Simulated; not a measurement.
# Mg2PdGd, a composed functional: a self-consistent calculation at fixed positions

Program: an electronic-structure code (development build), plane waves with its own PAW datasets. The cell is a known structure type with other elements put in, then strained and with its atoms displaced. It was generated, and needn't be a real material.

## Input

Lengths are in Å, energies in eV and positions fractional. Keys for the starting density, mixing and convergence are left out.

```yaml
crystal:
  lattice:
    - [-0.004373, 3.674244, 3.685885]
    - [3.671653, 0.00023, 3.681281]
    - [3.677771, 3.675758, -0.005887]
  atoms:
    - { symbol: Mg, position: [0.266554, 0.210498, 0.253208] }
    - { symbol: Mg, position: [0.726133, 0.754573, 0.769794] }
    - { symbol: Pd, position: [0.518751, 0.502366, 0.487664] }
    - { symbol: Gd, position: [0.997685, 0.990072, 0.017295] }
kpoints:
  mp_grid: { grid: [4, 4, 4], shift: [0.5, 0.5, 0.0] }
magnetization:
  spin_polarized: false
scf:
  occupations: { method: gaussian, width: 0.01 }
  lower_state_search: "off"
hamiltonian:
  pseudopotentials: { kind: paw }
  xc:
    exchange: { pbe: { weight: 1.0, kappa: 0.544, mu: 0.2095 } }
    correlation: pbe
basis:
  ecutwfc: 420
```

## Result

- Free energy: -20104.1777 eV per cell, -5026.0444 eV per atom (its zero depends on the PAW datasets)
- Energy extrapolated to zero smearing: -20104.1775 eV per cell
- Valence electrons: 56
- k-points at the start of the run: 32
- Spin: not polarised

Electrons near each atom are the smooth valence density's integral over a sphere (radii in Å: Mg 1.40, Pd 1.40, Gd 1.40). The spheres may overlap, only waves up to 11 Å⁻¹ are summed, and the values aren't ionic charges.

| Atom | Electrons |
|---|---|
| Mg 1 | 8.88 |
| Mg 2 | 8.88 |
| Pd 3 | 17.01 |
| Gd 4 | 15.81 |

Long-wave Fourier components of the smooth valence density, as its integral over the cell times exp(-iG·r), in electrons:

| h k l | d, Å | Re | Im |
|---|---|---|---|
| 0 0 1 | 4.254 | -0.36 | -2.63 |
| 1 0 0 | 4.252 | -3.15 | 1.85 |
| 1 1 1 | 4.245 | -2.20 | 0.31 |
| 0 1 0 | 4.244 | 1.04 | 1.29 |
| 1 1 0 | 3.687 | 10.2 | -2.90 |
| 0 1 1 | 3.677 | 10.4 | -0.30 |
| 1 0 1 | 3.675 | 10.2 | -0.93 |
| 1 0 -1 | 2.607 | 32.2 | 0.40 |
| 0 1 -1 | 2.603 | 32.2 | 3.02 |
| 2 1 1 | 2.602 | 32.4 | -0.81 |
| 1 1 2 | 2.600 | 32.5 | -1.22 |
| 1 2 1 | 2.600 | 32.1 | 1.76 |
| 1 -1 0 | 2.599 | 32.1 | -2.59 |
| 1 1 -1 | 2.224 | -1.13 | 3.11 |

This state isn't known to be the ground state.
